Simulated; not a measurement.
# Si8Ho4Pt4, PBE: a self-consistent calculation at fixed positions

Program: an electronic-structure code (development build), plane waves with its own PAW datasets. The cell is a known structure type with other elements put in, at an estimated volume. It was generated, and needn't be a real material.

## Input

Lengths are in Å, energies in eV and positions fractional. Keys for the starting density, mixing and convergence are left out.

```yaml
crystal:
  lattice:
    - [0.0, 0.0, 8.515308]
    - [4.214253, 0.0, 0.0]
    - [2.107127, 7.970118, -4.257654]
  atoms:
    - { symbol: Si, position: [0.638, 0.205, 0.59] }
    - { symbol: Si, position: [0.048, 0.795, 0.41] }
    - { symbol: Si, position: [0.362, 0.795, 0.41] }
    - { symbol: Si, position: [0.952, 0.205, 0.59] }
    - { symbol: Si, position: [0.074, 0.426, 0.148] }
    - { symbol: Si, position: [0.926, 0.574, 0.852] }
    - { symbol: Ho, position: [0.702, 0.798, 0.404] }
    - { symbol: Ho, position: [0.298, 0.202, 0.596] }
    - { symbol: Ho, position: [0.266, 0.0, 0.0] }
    - { symbol: Ho, position: [0.734, 0.0, 0.0] }
    - { symbol: Pt, position: [0.38, 0.355, 0.29] }
    - { symbol: Pt, position: [0.09, 0.645, 0.71] }
    - { symbol: Pt, position: [0.62, 0.645, 0.71] }
    - { symbol: Pt, position: [0.91, 0.355, 0.29] }
    - { symbol: Si, position: [0.574, 0.426, 0.148] }
    - { symbol: Si, position: [0.426, 0.574, 0.852] }
kpoints:
  mp_grid: { grid: [3, 5, 3], shift: [0.0, 0.0, 0.5] }
magnetization:
  spin_polarized: false
scf:
  occupations: { method: gaussian, width: 0.0105 }
  lower_state_search: "off"
hamiltonian:
  pseudopotentials: { kind: paw }
  xc: pbe
basis:
  ecutwfc: 420
```

## Result

- Free energy: -100458.7727 eV per cell, -6278.6733 eV per atom (its zero depends on the PAW datasets)
- Energy extrapolated to zero smearing: -100458.7667 eV per cell
- Valence electrons: 188
- k-points at the start of the run: 16
- Spin: not polarised

Electrons near each atom are the smooth valence density's integral over a sphere (radii in Å: Si 1.40, Ho 1.40, Pt 1.40). The spheres may overlap, only waves up to 11 Å⁻¹ are summed, and the values aren't ionic charges.

| Atom | Electrons |
|---|---|
| Si 1 | 3.64 |
| Si 2 | 3.64 |
| Si 3 | 3.64 |
| Si 4 | 3.64 |
| Si 5 | 3.72 |
| Si 6 | 3.72 |
| Ho 7 | 19.14 |
| Ho 8 | 19.14 |
| Ho 9 | 18.92 |
| Ho 10 | 18.92 |
| Pt 11 | 17.38 |
| Pt 12 | 17.38 |
| Pt 13 | 17.38 |
| Pt 14 | 17.38 |
| Si 15 | 3.55 |
| Si 16 | 3.55 |

Long-wave Fourier components of the smooth valence density, as its integral over the cell times exp(-iG·r), in electrons:

| h k l | d, Å | Re | Im |
|---|---|---|---|
| 0 0 1 | 7.970 | -13.0 | 0.00 |
| 1 0 0 | 7.511 | -9.55 | 0.00 |
| 1 0 -1 | 7.511 | -9.55 | 0.00 |
| 1 0 1 | 4.508 | 14.4 | 0.00 |
| 1 0 -2 | 4.508 | 14.4 | 0.00 |
| 2 0 -1 | 4.258 | -48.4 | 0.00 |
| 0 1 0 | 4.074 | 3.60 | 0.00 |
| 0 1 1 | 4.074 | 3.60 | 0.00 |
| 0 0 2 | 3.985 | -2.41 | 0.00 |
| 1 1 0 | 3.777 | -35.3 | 0.00 |
| 1 -1 -1 | 3.777 | -35.3 | 0.00 |
| 2 0 0 | 3.755 | -36.8 | 0.00 |
| 2 0 -2 | 3.755 | -36.8 | 0.00 |
| 1 1 1 | 3.413 | 19.7 | 0.00 |

This state isn't known to be the ground state.
